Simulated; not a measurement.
# Sb2Se3Ir, r2SCAN: a self-consistent calculation at fixed positions

Program: an electronic-structure code (development build), plane waves with its own PAW datasets. The cell is a crystal's, with a point defect. It was generated, and needn't be a real material.

## Input

Lengths are in Å, energies in eV and positions fractional. Keys for the starting density, mixing and convergence are left out.

```yaml
crystal:
  lattice:
    - [3.919714, -0.000537, -0.001787]
    - [-1.960322, 3.403047, 1.3e-05]
    - [-1.965775, 1.131248, 12.665172]
  atoms:
    - { symbol: Sb, position: [0.606182, 0.681552, 0.289171] }
    - { symbol: Sb, position: [0.627833, 0.577827, 0.748408] }
    - { symbol: Se, position: [0.095656, 0.855837, 0.412275] }
    - { symbol: Ir, position: [0.977379, 0.997929, 0.002164] }
    - { symbol: Se, position: [0.228472, 0.623452, 0.858181] }
    - { symbol: Se, position: [0.806844, 0.415301, 0.178024] }
kpoints:
  mp_grid: { grid: [5, 5, 2], shift: [0.5, 0.5, 0.0] }
magnetization:
  spin_polarized: false
scf:
  occupations: { method: methfessel_paxton, width: 0.0801 }
  lower_state_search: "off"
hamiltonian:
  pseudopotentials: { kind: paw }
  xc: r2scan
total_charge: 1
basis:
  ecutwfc: 500
```

## Result

- Free energy: -41383.2652 eV per cell, -6897.2109 eV per atom (its zero depends on the PAW datasets)
- Energy extrapolated to zero smearing: -41383.2645 eV per cell
- Valence electrons: 94
- k-points at the start of the run: 26
- Spin: not polarised

Electrons near each atom are the smooth valence density's integral over a sphere (radii in Å: Sb 1.40, Se 1.40, Ir 1.40). The spheres may overlap, only waves up to 11 Å⁻¹ are summed, and the values aren't ionic charges.

| Atom | Electrons |
|---|---|
| Sb 1 | 13.36 |
| Sb 2 | 13.05 |
| Se 3 | 15.16 |
| Ir 4 | 15.39 |
| Se 5 | 15.17 |
| Se 6 | 15.08 |

Long-wave Fourier components of the smooth valence density, as its integral over the cell times exp(-iG·r), in electrons:

| h k l | d, Å | Re | Im |
|---|---|---|---|
| 0 0 1 | 12.665 | 16.1 | -9.86 |
| 0 0 2 | 6.332 | -14.7 | 21.1 |
| 0 0 3 | 4.221 | -2.49 | -7.67 |
| 0 1 0 | 3.389 | -12.6 | 24.8 |
| 1 -1 -1 | 3.384 | 9.38 | 10.2 |
| 1 0 0 | 3.382 | 12.0 | 7.21 |
| 0 1 1 | 3.349 | -6.44 | -13.1 |
| 1 0 -1 | 3.344 | -6.78 | 10.1 |
| 1 -1 0 | 3.344 | 11.1 | -8.95 |
| 0 1 -1 | 3.204 | -1.00 | -1.49 |
| 1 -1 -2 | 3.199 | 6.36 | -3.86 |
| 1 0 1 | 3.197 | 20.5 | -3.80 |
| 0 0 4 | 3.166 | 5.18 | 7.48 |
| 0 1 2 | 3.105 | 8.62 | -1.65 |

This state isn't known to be the ground state.
